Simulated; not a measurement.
# Br2N2Ti2, PBE: a self-consistent calculation at fixed positions

Program: an electronic-structure code (development build), plane waves with its own PAW datasets. The cell is a known structure type with other elements put in, at an estimated volume. It was generated, and needn't be a real material.

## Input

Lengths are in Å, energies in eV and positions fractional. Keys for the starting density, mixing and convergence are left out.

```yaml
crystal:
  lattice:
    - [4.047576, 0.0, 0.0]
    - [0.0, 3.349505, 0.0]
    - [0.0, 0.0, 8.022157]
  atoms:
    - { symbol: Br, position: [0.0, 0.0, 0.33] }
    - { symbol: Br, position: [0.5, 0.5, 0.67] }
    - { symbol: "N", position: [0.0, 0.0, 0.95] }
    - { symbol: "N", position: [0.5, 0.5, 0.05] }
    - { symbol: Ti, position: [0.0, 0.5, 0.1] }
    - { symbol: Ti, position: [0.5, 0.0, 0.9] }
kpoints:
  mp_grid: { grid: [5, 5, 3], shift: [0.5, 0.5, 0.5] }
magnetization:
  spin_polarized: false
scf:
  occupations: { method: methfessel_paxton, width: 0.028 }
  lower_state_search: "off"
hamiltonian:
  pseudopotentials: { kind: paw }
  xc: pbe
basis:
  ecutwfc: 420
```

## Result

- Free energy: -11341.6378 eV per cell, -1890.2730 eV per atom (its zero depends on the PAW datasets)
- Energy extrapolated to zero smearing: -11341.6378 eV per cell
- Valence electrons: 48
- k-points at the start of the run: 18
- Spin: not polarised

Electrons near each atom are the smooth valence density's integral over a sphere (radii in Å: Br 1.40, N 1.02, Ti 1.40). The spheres may overlap, only waves up to 11 Å⁻¹ are summed, and the values aren't ionic charges.

| Atom | Electrons |
|---|---|
| Br 1 | 6.17 |
| Br 2 | 6.17 |
| N 3 | 4.91 |
| N 4 | 4.91 |
| Ti 5 | 11.40 |
| Ti 6 | 11.40 |

Long-wave Fourier components of the smooth valence density, as its integral over the cell times exp(-iG·r), in electrons:

| h k l | d, Å | Re | Im |
|---|---|---|---|
| 0 0 1 | 8.022 | 20.8 | 0.00 |
| 0 0 2 | 4.011 | 7.43 | 0.00 |
| 1 0 1 | 3.614 | 0.00 | -13.8 |
| 1 0 -1 | 3.614 | 0.00 | 13.8 |
| 0 1 1 | 3.091 | 0.00 | 5.46 |
| 0 1 -1 | 3.091 | 0.00 | -5.46 |
| 1 0 2 | 2.849 | 0.00 | -4.99 |
| 1 0 -2 | 2.849 | 0.00 | 4.99 |
| 0 0 3 | 2.674 | 4.17 | 0.00 |
| 1 1 0 | 2.580 | -2.54 | 0.00 |
| 1 -1 0 | 2.580 | -2.54 | 0.00 |
| 0 1 2 | 2.571 | 0.00 | 18.9 |
| 0 1 -2 | 2.571 | 0.00 | -18.9 |
| 1 1 1 | 2.457 | -6.08 | 0.00 |

This state isn't known to be the ground state.
